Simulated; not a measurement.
# Ti4O8, PBE: a self-consistent calculation at fixed positions

Program: an electronic-structure code (development build), plane waves with its own PAW datasets. The cell is strained, with displaced atoms. It was generated, and needn't be a real material.

## Input

Lengths are in Å, energies in eV and positions fractional. Keys for the starting density, mixing and convergence are left out.

```yaml
crystal:
  lattice:
    - [4.765714, -0.021121, 0.086873]
    - [-0.021121, 4.737481, 0.017295]
    - [0.111903, 0.022279, 5.958289]
  atoms:
    - { symbol: Ti, position: [0.985468, 0.991773, 0.986537] }
    - { symbol: Ti, position: [0.013392, 0.012837, 0.499638] }
    - { symbol: Ti, position: [0.495145, 0.504151, 0.223026] }
    - { symbol: Ti, position: [0.492207, 0.505628, 0.739269] }
    - { symbol: O, position: [0.316681, 0.293782, 0.016023] }
    - { symbol: O, position: [0.320358, 0.257685, 0.509599] }
    - { symbol: O, position: [0.203542, 0.816467, 0.255229] }
    - { symbol: O, position: [0.206643, 0.815978, 0.755349] }
    - { symbol: O, position: [0.695602, 0.685631, 0.971193] }
    - { symbol: O, position: [0.687172, 0.697699, 0.503755] }
    - { symbol: O, position: [0.788947, 0.205109, 0.247643] }
    - { symbol: O, position: [0.80687, 0.194643, 0.740695] }
kpoints:
  mp_grid: { grid: [4, 4, 3], shift: [0.5, 0.0, 0.5] }
magnetization:
  spin_polarized: false
scf:
  occupations: { method: fermi_dirac }
  lower_state_search: "off"
hamiltonian:
  pseudopotentials: { kind: paw }
  xc: pbe
basis:
  ecutwfc: 420
```

## Result

- Free energy: -14553.6503 eV per cell, -1212.8042 eV per atom (its zero depends on the PAW datasets)
- Energy extrapolated to zero smearing: -14553.6503 eV per cell
- Valence electrons: 96
- k-points at the start of the run: 24
- Spin: not polarised

Electrons near each atom are the smooth valence density's integral over a sphere (radii in Å: Ti 1.40, O 0.95). The spheres may overlap, only waves up to 11 Å⁻¹ are summed, and the values aren't ionic charges.

| Atom | Electrons |
|---|---|
| Ti 1 | 11.48 |
| Ti 2 | 11.76 |
| Ti 3 | 11.65 |
| Ti 4 | 11.71 |
| O 5 | 5.73 |
| O 6 | 5.71 |
| O 7 | 5.69 |
| O 8 | 5.73 |
| O 9 | 5.76 |
| O 10 | 5.68 |
| O 11 | 5.67 |
| O 12 | 5.71 |

Long-wave Fourier components of the smooth valence density, as its integral over the cell times exp(-iG·r), in electrons:

| h k l | d, Å | Re | Im |
|---|---|---|---|
| 0 0 1 | 5.955 | 0.58 | 1.84 |
| 1 0 0 | 4.763 | -2.27 | -0.47 |
| 0 1 0 | 4.737 | 2.10 | -0.63 |
| 1 0 1 | 3.789 | -1.47 | 1.96 |
| 0 1 1 | 3.721 | -3.78 | 1.90 |
| 0 1 -1 | 3.694 | -1.00 | 0.68 |
| 1 0 -1 | 3.654 | 0.31 | 0.43 |
| 1 -1 0 | 3.374 | 34.4 | -1.80 |
| 1 1 0 | 3.344 | 34.5 | -2.32 |
| 0 0 2 | 2.978 | -0.01 | -2.24 |
| 1 -1 1 | 2.962 | 0.11 | 2.53 |
| 1 1 1 | 2.955 | 2.15 | 3.01 |
| 1 -1 -1 | 2.910 | 1.88 | -1.11 |
| 1 1 -1 | 2.877 | 0.27 | 2.81 |

This state isn't known to be the ground state.
